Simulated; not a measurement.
# Sn4Sm2, PBE: a self-consistent calculation at fixed positions

Program: an electronic-structure code (development build), plane waves with its own PAW datasets. The cell is a known structure type with other elements put in, at an estimated volume. It was generated, and needn't be a real material.

## Input

Lengths are in Å, energies in eV and positions fractional. Keys for the starting density, mixing and convergence are left out.

```yaml
crystal:
  lattice:
    - [3.42388617, 3.42388617, 6.84777233]
    - [6.84777233, 3.42388617, 3.42388617]
    - [3.42388617, 6.84777233, 3.42388617]
  atoms:
    - { symbol: Sn, position: [0.125, 0.125, 0.125] }
    - { symbol: Sn, position: [0.625, 0.625, 0.625] }
    - { symbol: Sn, position: [0.375, 0.375, 0.375] }
    - { symbol: Sn, position: [0.875, 0.875, 0.875] }
    - { symbol: Sm, position: [0.0, 0.0, 0.0] }
    - { symbol: Sm, position: [0.5, 0.5, 0.5] }
kpoints:
  mp_grid: { grid: [4, 4, 4], shift: [0.0, 0.0, 0.0] }
magnetization:
  spin_polarized: true
scf:
  occupations: { method: fermi_dirac }
hamiltonian:
  pseudopotentials: { kind: paw }
  xc: pbe
basis:
  ecutwfc: 420
```

## Result

- Free energy: -40586.1896 eV per cell, -6764.3649 eV per atom (its zero depends on the PAW datasets)
- Energy extrapolated to zero smearing: -40585.9580 eV per cell
- Valence electrons: 88
- k-points at the start of the run: 36 (the crystal's symmetry wasn't imposed)
- Spin: collinear
- Total spin moment of the cell: about 0.0 μB

Electrons near each atom are the smooth valence density's integral over a sphere (radii in Å: Sn 1.40, Sm 1.40). The spheres may overlap, only waves up to 11 Å⁻¹ are summed, and the values aren't ionic charges. The spin moments are the program's own, from other spheres that don't overlap.

| Atom | Electrons | Spin moment, μB |
|---|---|---|
| Sn 1 | 12.35 | 0.01 |
| Sn 2 | 12.35 | -0.01 |
| Sn 3 | 12.35 | -0.01 |
| Sn 4 | 12.35 | 0.01 |
| Sm 5 | 14.04 | -5.58 |
| Sm 6 | 14.04 | 5.58 |

Long-wave Fourier components of the smooth valence density, as its integral over the cell times exp(-iG·r), in electrons:

| h k l | d, Å | Re | Im |
|---|---|---|---|
| 2 2 2 | 3.954 | 21.7 | 0.00 |
| 1 0 1 | 3.954 | 21.7 | 0.00 |
| 0 1 1 | 3.954 | 21.7 | 0.00 |
| 1 1 0 | 3.954 | 21.7 | 0.00 |
| 2 1 1 | 3.424 | -16.5 | 0.00 |
| 1 1 2 | 3.424 | -16.5 | 0.00 |
| 1 2 1 | 3.424 | -16.5 | 0.00 |
| 3 2 3 | 2.421 | 40.0 | 0.00 |
| 2 3 3 | 2.421 | 40.0 | 0.00 |
| 3 3 2 | 2.421 | 40.0 | 0.00 |
| 1 0 -1 | 2.421 | 40.0 | 0.00 |
| 0 1 -1 | 2.421 | 40.0 | 0.00 |
| 1 -1 0 | 2.421 | 40.0 | 0.00 |
| 3 3 4 | 2.065 | 10.8 | 0.00 |

This state isn't known to be the ground state. An open f shell has many self-consistent states, and a run often ends in a higher one.
